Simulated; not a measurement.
# Li4Y4O8, PBE: a self-consistent calculation at fixed positions

Program: an electronic-structure code (development build), plane waves with its own PAW datasets. The cell is disordered. It was generated, and needn't be a real material.

## Input

Lengths are in Å, energies in eV and positions fractional. Keys for the starting density, mixing and convergence are left out.

```yaml
crystal:
  lattice:
    - [5.25321, -0.005166, 0.720807]
    - [0.067865, 6.612693, -1.184509]
    - [0.30815, 0.566602, 6.384785]
  atoms:
    - { symbol: Li, position: [0.47907, 0.52014, 0.389882] }
    - { symbol: Li, position: [0.748002, 0.665225, 0.927136] }
    - { symbol: Li, position: [0.805256, 0.865907, 0.407294] }
    - { symbol: Li, position: [0.012156, 0.506588, 0.446935] }
    - { symbol: "Y", position: [0.309903, 0.863644, 0.696058] }
    - { symbol: "Y", position: [0.292398, 0.129679, 0.311183] }
    - { symbol: "Y", position: [0.847783, 0.286128, 0.099842] }
    - { symbol: "Y", position: [0.636943, 0.266428, 0.668242] }
    - { symbol: O, position: [0.213893, 0.830176, 0.075829] }
    - { symbol: O, position: [0.681746, 0.640293, 0.617522] }
    - { symbol: O, position: [0.478461, 0.799708, 0.292397] }
    - { symbol: O, position: [0.408228, 0.41471, 0.035462] }
    - { symbol: O, position: [0.218546, 0.413914, 0.664431] }
    - { symbol: O, position: [0.129806, 0.577023, 0.879293] }
    - { symbol: O, position: [0.168727, 0.755716, 0.319086] }
    - { symbol: O, position: [0.012065, 0.629523, 0.140258] }
kpoints:
  mp_grid: { grid: [4, 3, 3], shift: [0.0, 0.5, 0.0] }
magnetization:
  spin_polarized: false
scf:
  occupations: { method: fermi_dirac }
  lower_state_search: "off"
hamiltonian:
  pseudopotentials: { kind: paw }
  xc: pbe
basis:
  ecutwfc: 420
```

## Result

- Free energy: -20742.5922 eV per cell, -1296.4120 eV per atom (its zero depends on the PAW datasets)
- Energy extrapolated to zero smearing: -20742.4342 eV per cell
- Valence electrons: 104
- k-points at the start of the run: 19
- Spin: not polarised

Electrons near each atom are the smooth valence density's integral over a sphere (radii in Å: Li 1.40, Y 1.40, O 0.95). The spheres may overlap, only waves up to 11 Å⁻¹ are summed, and the values aren't ionic charges.

| Atom | Electrons |
|---|---|
| Li 1 | 3.25 |
| Li 2 | 2.93 |
| Li 3 | 3.15 |
| Li 4 | 3.35 |
| Y 5 | 8.83 |
| Y 6 | 8.96 |
| Y 7 | 8.89 |
| Y 8 | 8.89 |
| O 9 | 5.54 |
| O 10 | 5.59 |
| O 11 | 5.57 |
| O 12 | 5.45 |
| O 13 | 5.52 |
| O 14 | 5.51 |
| O 15 | 5.58 |
| O 16 | 5.58 |

Long-wave Fourier components of the smooth valence density, as the integral over the cell of the density times exp(-iG·r), in electrons:

| h k l | d, Å | Re | Im |
|---|---|---|---|
| 0 1 0 | 6.692 | -13.3 | 8.19 |
| 0 0 1 | 6.285 | -0.60 | -6.24 |
| 1 0 0 | 5.213 | -3.47 | -16.7 |
| 0 1 -1 | 4.794 | -10.5 | 6.06 |
| 1 0 1 | 4.428 | 4.61 | -7.82 |
| 0 1 1 | 4.395 | -2.54 | -8.94 |
| 1 1 0 | 4.115 | 4.98 | -1.25 |
| 1 -1 0 | 4.110 | -17.2 | -9.88 |
| 1 -1 1 | 3.800 | -10.2 | 0.41 |
| 1 0 -1 | 3.695 | 14.5 | 3.18 |
| 1 1 1 | 3.595 | 2.14 | 5.98 |
| 0 2 0 | 3.346 | -14.5 | 5.40 |
| 1 1 -1 | 3.308 | 10.8 | 5.02 |
| 1 -1 -1 | 3.166 | -4.43 | -1.92 |

This state isn't known to be the ground state.
